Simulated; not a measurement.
# Cd2Rh2O8, a composed functional: a self-consistent calculation at fixed positions

Program: an electronic-structure code (development build), plane waves with its own PAW datasets. The cell is a known structure type with other elements put in, at an estimated volume. It was generated, and needn't be a real material.

## Input

Lengths are in Å, energies in eV and positions fractional. Keys for the starting density, mixing and convergence are left out.

```yaml
crystal:
  lattice:
    - [4.858403, 0.0, 0.0]
    - [0.0, 5.881203, 0.0]
    - [-0.082919, 0.0, 5.108256]
  atoms:
    - { symbol: Cd, position: [0.5, 0.675, 0.25] }
    - { symbol: Cd, position: [0.5, 0.325, 0.75] }
    - { symbol: Rh, position: [0.0, 0.1818, 0.25] }
    - { symbol: Rh, position: [0.0, 0.8182, 0.75] }
    - { symbol: O, position: [0.22, 0.106, 0.935] }
    - { symbol: O, position: [0.78, 0.106, 0.565] }
    - { symbol: O, position: [0.78, 0.894, 0.065] }
    - { symbol: O, position: [0.22, 0.894, 0.435] }
    - { symbol: O, position: [0.255, 0.377, 0.401] }
    - { symbol: O, position: [0.745, 0.377, 0.099] }
    - { symbol: O, position: [0.745, 0.623, 0.599] }
    - { symbol: O, position: [0.255, 0.623, 0.901] }
kpoints:
  mp_grid: { grid: [4, 3, 4], shift: [0.5, 0.0, 0.5] }
magnetization:
  spin_polarized: false
scf:
  occupations: { method: fermi_dirac, width: 0.1072 }
  lower_state_search: "off"
hamiltonian:
  pseudopotentials: { kind: paw }
  xc: { exchange: pbe, correlation: vwn5 }
basis:
  ecutwfc: 420
```

## Result

- Free energy: -34116.0483 eV per cell, -2843.0040 eV per atom (its zero depends on the PAW datasets)
- Energy extrapolated to zero smearing: -34115.8492 eV per cell
- Valence electrons: 122
- k-points at the start of the run: 16
- Spin: not polarised

Electrons near each atom are the smooth valence density's integral over a sphere (radii in Å: Cd 1.40, Rh 1.40, O 0.95). The spheres may overlap, only waves up to 11 Å⁻¹ are summed, and the values aren't ionic charges.

| Atom | Electrons |
|---|---|
| Cd 1 | 18.96 |
| Cd 2 | 18.96 |
| Rh 3 | 16.75 |
| Rh 4 | 16.75 |
| O 5 | 5.59 |
| O 6 | 5.59 |
| O 7 | 5.59 |
| O 8 | 5.59 |
| O 9 | 5.64 |
| O 10 | 5.64 |
| O 11 | 5.64 |
| O 12 | 5.64 |

Long-wave Fourier components of the smooth valence density, as its integral over the cell times exp(-iG·r), in electrons:

| h k l | d, Å | Re | Im |
|---|---|---|---|
| 0 1 0 | 5.881 | -2.28 | 0.00 |
| 1 0 0 | 4.858 | -2.71 | 0.00 |
| 0 1 1 | 3.857 | 1.75 | 0.00 |
| 0 1 -1 | 3.857 | -1.75 | 0.00 |
| 1 1 0 | 3.745 | 27.1 | 0.00 |
| 1 -1 0 | 3.745 | 27.1 | 0.00 |
| 1 1 -1 | 3.039 | 42.3 | 0.00 |
| 1 -1 -1 | 3.039 | -42.3 | 0.00 |
| 1 1 1 | 3.003 | -41.6 | 0.00 |
| 1 -1 1 | 3.003 | 41.6 | 0.00 |
| 0 2 0 | 2.941 | -24.5 | 0.00 |
| 0 0 2 | 2.554 | -26.1 | 0.00 |
| 0 2 1 | 2.549 | -17.7 | 0.00 |
| 0 2 -1 | 2.549 | 17.7 | 0.00 |

This state isn't known to be the ground state.
